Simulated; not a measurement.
# Ag2Be4, PBE: a self-consistent calculation at fixed positions

Program: an electronic-structure code (development build), plane waves with its own PAW datasets. The cell is disordered. It was generated, and needn't be a real material.

## Input

Lengths are in Å, energies in eV and positions fractional. Keys for the starting density, mixing and convergence are left out.

```yaml
crystal:
  lattice:
    - [3.270941, -0.530877, 1.010823]
    - [-0.128822, 4.707566, -0.325905]
    - [0.309342, -0.382232, 4.208918]
  atoms:
    - { symbol: Ag, position: [0.535878, 0.096856, 0.636847] }
    - { symbol: Ag, position: [0.926874, 0.816893, 0.077038] }
    - { symbol: Be, position: [0.398338, 0.512015, 0.972717] }
    - { symbol: Be, position: [0.212003, 0.227409, 0.316779] }
    - { symbol: Be, position: [0.919182, 0.558547, 0.568244] }
    - { symbol: Be, position: [0.813018, 0.335486, 0.144645] }
kpoints:
  mp_grid: { grid: [6, 4, 5], shift: [0.5, 0.0, 0.0] }
magnetization:
  spin_polarized: false
scf:
  occupations: { method: fermi_dirac }
  lower_state_search: "off"
hamiltonian:
  pseudopotentials: { kind: paw }
  xc: pbe
basis:
  ecutwfc: 420
```

## Result

- Free energy: -15548.3853 eV per cell, -2591.3976 eV per atom (its zero depends on the PAW datasets)
- Energy extrapolated to zero smearing: -15548.3676 eV per cell
- Valence electrons: 46
- k-points at the start of the run: 60
- Spin: not polarised

Electrons near each atom are the smooth valence density's integral over a sphere (radii in Å: Ag 1.40, Be 1.31). The spheres may overlap, only waves up to 11 Å⁻¹ are summed, and the values aren't ionic charges.

| Atom | Electrons |
|---|---|
| Ag 1 | 18.54 |
| Ag 2 | 18.60 |
| Be 3 | 2.72 |
| Be 4 | 2.80 |
| Be 5 | 2.28 |
| Be 6 | 2.74 |

Long-wave Fourier components of the smooth valence density, as its integral over the cell times exp(-iG·r), in electrons:

| h k l | d, Å | Re | Im |
|---|---|---|---|
| 0 1 0 | 4.606 | 16.4 | 3.54 |
| 0 0 1 | 3.915 | 3.77 | 3.05 |
| 1 0 0 | 3.178 | -0.56 | 8.61 |
| 0 1 -1 | 3.133 | -12.5 | 9.62 |
| 1 0 1 | 3.048 | 17.5 | -11.9 |
| 0 1 1 | 2.852 | 6.89 | 19.3 |
| 1 -1 1 | 2.845 | 15.7 | -16.2 |
| 1 -1 0 | 2.824 | -1.77 | -12.2 |
| 1 1 0 | 2.448 | -7.67 | 18.1 |
| 1 1 1 | 2.318 | 3.33 | -0.70 |
| 0 2 0 | 2.303 | -3.15 | -1.81 |
| 1 0 -1 | 2.128 | 12.5 | 12.6 |
| 0 2 -1 | 2.073 | -16.4 | 6.02 |
| 1 -2 1 | 2.069 | 2.51 | -5.27 |

This state isn't known to be the ground state.
